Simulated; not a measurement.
# H2Sc, a composed functional: a self-consistent calculation at fixed positions

Program: an electronic-structure code (development build), plane waves with its own PAW datasets. The cell is a known structure type with other elements put in, then strained and with its atoms displaced. It was generated, and needn't be a real material.

## Input

Lengths are in Å, energies in eV and positions fractional. Keys for the starting density, mixing and convergence are left out.

```yaml
crystal:
  lattice:
    - [-1.786064, 1.793181, 2.253164]
    - [1.795688, -1.805433, 2.27061]
    - [1.782716, 1.802085, -2.262935]
  atoms:
    - { symbol: H, position: [0.761749, 0.261209, 0.509551] }
    - { symbol: H, position: [0.202768, 0.709304, 0.507652] }
    - { symbol: Sc, position: [0.077512, 0.998618, 0.009579] }
kpoints:
  mp_grid: { grid: [6, 6, 7], shift: [0.5, 0.0, 0.0] }
magnetization:
  spin_polarized: false
scf:
  occupations: { method: fermi_dirac, width: 0.0672 }
  lower_state_search: "off"
hamiltonian:
  pseudopotentials: { kind: paw }
  xc:
    exchange: { pbe: { weight: 1.0, kappa: 0.714, mu: 0.2572 } }
    correlation: pbe
basis:
  ecutwfc: 420
```

## Result

- Free energy: -2178.1538 eV per cell, -726.0513 eV per atom (its zero depends on the PAW datasets)
- Energy extrapolated to zero smearing: -2178.1475 eV per cell
- Valence electrons: 13
- k-points at the start of the run: 126
- Spin: not polarised

Electrons near each atom are the smooth valence density's integral over a sphere (radii in Å: H 0.66, Sc 1.40). The spheres may overlap, only waves up to 11 Å⁻¹ are summed, and the values aren't ionic charges.

| Atom | Electrons |
|---|---|
| H 1 | 0.70 |
| H 2 | 0.71 |
| Sc 3 | 9.63 |

Long-wave Fourier components of the smooth valence density, as its integral over the cell times exp(-iG·r), in electrons:

| h k l | d, Å | Re | Im |
|---|---|---|---|
| 0 1 -1 | 2.822 | 6.18 | 0.44 |
| 0 1 0 | 2.812 | 5.72 | 0.04 |
| 1 0 0 | 2.807 | 5.49 | -2.75 |
| 1 0 -1 | 2.801 | 5.13 | -2.48 |
| 1 -1 0 | 2.539 | 3.48 | -2.64 |
| 0 0 1 | 2.534 | 4.11 | -0.25 |
| 1 1 -1 | 2.262 | 3.34 | -2.25 |
| 1 -1 1 | 1.798 | 3.80 | -1.87 |
| 1 -1 -1 | 1.789 | 3.94 | -1.38 |
| 0 2 -1 | 1.694 | 3.83 | 0.40 |
| 1 1 -2 | 1.688 | 3.58 | -0.88 |
| 1 1 0 | 1.687 | 3.44 | -1.30 |
| 2 0 -1 | 1.683 | 2.55 | -2.25 |
| 1 -2 1 | 1.518 | 2.03 | -1.33 |

This state isn't known to be the ground state.
